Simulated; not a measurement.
# Ba4Fe8S12, r2SCAN: a self-consistent calculation at fixed positions

Program: an electronic-structure code (development build), plane waves with its own PAW datasets. The cell is a crystal's, with a point defect. It was generated, and needn't be a real material.

## Input

Lengths are in Å, energies in eV and positions fractional. Keys for the starting density, mixing and convergence are left out.

```yaml
crystal:
  lattice:
    - [4.175238, 5.641897, 0.107257]
    - [4.50176, -5.897535, 0.162596]
    - [-0.324802, 0.052148, -11.089109]
  atoms:
    - { symbol: Ba, position: [0.676576, 0.313072, 0.371121] }
    - { symbol: Ba, position: [0.670717, 0.315307, 0.878274] }
    - { symbol: Ba, position: [0.309584, 0.698688, 0.118425] }
    - { symbol: Ba, position: [0.330178, 0.692346, 0.632036] }
    - { symbol: Fe, position: [0.854072, 0.868725, 0.003654] }
    - { symbol: Fe, position: [0.828209, 0.832557, 0.494472] }
    - { symbol: Fe, position: [0.151759, 0.157144, 0.249676] }
    - { symbol: Fe, position: [0.173974, 0.161844, 0.753193] }
    - { symbol: Fe, position: [0.160095, 0.16301, 0.997564] }
    - { symbol: S, position: [0.143111, 0.152537, 0.495109] }
    - { symbol: Fe, position: [0.843391, 0.847309, 0.251049] }
    - { symbol: Fe, position: [0.865007, 0.853226, 0.736342] }
    - { symbol: Fe, position: [0.584971, 0.813505, 0.376102] }
    - { symbol: S, position: [0.569327, 0.822777, 0.871987] }
    - { symbol: S, position: [0.412832, 0.184557, 0.12246] }
    - { symbol: S, position: [0.395545, 0.154903, 0.609922] }
    - { symbol: S, position: [0.845431, 0.573094, 0.116882] }
    - { symbol: S, position: [0.841769, 0.598032, 0.625533] }
    - { symbol: S, position: [0.152503, 0.415728, 0.381539] }
    - { symbol: S, position: [0.139694, 0.404017, 0.872825] }
    - { symbol: S, position: [0.113425, 0.871564, 0.375914] }
    - { symbol: S, position: [0.135528, 0.88067, 0.872284] }
    - { symbol: S, position: [0.899881, 0.107946, 0.122371] }
    - { symbol: S, position: [0.88685, 0.109065, 0.623859] }
kpoints:
  mp_grid: { grid: [3, 3, 2], shift: [0.5, 0.5, 0.0] }
magnetization:
  spin_polarized: false
scf:
  occupations: { method: fermi_dirac, width: 0.0107 }
  lower_state_search: "off"
hamiltonian:
  pseudopotentials: { kind: paw }
  xc: r2scan
basis:
  ecutwfc: 500
```

## Result

- Free energy: -70620.9392 eV per cell, -2942.5391 eV per atom (its zero depends on the PAW datasets)
- Energy extrapolated to zero smearing: -70620.9348 eV per cell
- Valence electrons: 240
- k-points at the start of the run: 10
- Spin: not polarised

Electrons near each atom are the smooth valence density's integral over a sphere (radii in Å: Ba 1.40, Fe 1.40, S 1.32). The spheres may overlap, only waves up to 11 Å⁻¹ are summed, and the values aren't ionic charges.

| Atom | Electrons |
|---|---|
| Ba 1 | 7.29 |
| Ba 2 | 7.29 |
| Ba 3 | 7.30 |
| Ba 4 | 7.31 |
| Fe 5 | 15.74 |
| Fe 6 | 15.93 |
| Fe 7 | 15.81 |
| Fe 8 | 15.80 |
| Fe 9 | 15.89 |
| S 10 | 5.43 |
| Fe 11 | 15.71 |
| Fe 12 | 15.81 |
| Fe 13 | 15.63 |
| S 14 | 5.27 |
| S 15 | 5.40 |
| S 16 | 5.43 |
| S 17 | 5.24 |
| S 18 | 5.40 |
| S 19 | 5.28 |
| S 20 | 5.35 |
| S 21 | 5.38 |
| S 22 | 5.32 |
| S 23 | 5.64 |
| S 24 | 5.43 |

Long-wave Fourier components of the smooth valence density, as its integral over the cell times exp(-iG·r), in electrons:

| h k l | d, Å | Re | Im |
|---|---|---|---|
| 0 0 1 | 11.073 | 2.26 | -7.25 |
| 0 1 0 | 7.119 | 61.1 | 16.3 |
| 1 0 0 | 6.738 | 48.1 | 9.99 |
| 0 1 -1 | 6.140 | -2.84 | -16.5 |
| 1 0 -1 | 5.868 | 4.70 | -19.6 |
| 0 1 1 | 5.848 | 9.76 | -21.2 |
| 1 -1 0 | 5.762 | 90.1 | 9.31 |
| 1 0 1 | 5.650 | 19.3 | -10.7 |
| 0 0 2 | 5.537 | -7.83 | 9.05 |
| 1 -1 1 | 5.126 | 14.4 | -8.42 |
| 1 -1 -1 | 5.097 | -2.26 | -4.38 |
| 0 1 -2 | 4.489 | -3.17 | 5.61 |
| 1 0 -2 | 4.370 | 0.62 | 19.7 |
| 1 1 0 | 4.327 | -34.0 | 2.49 |

This state isn't known to be the ground state.
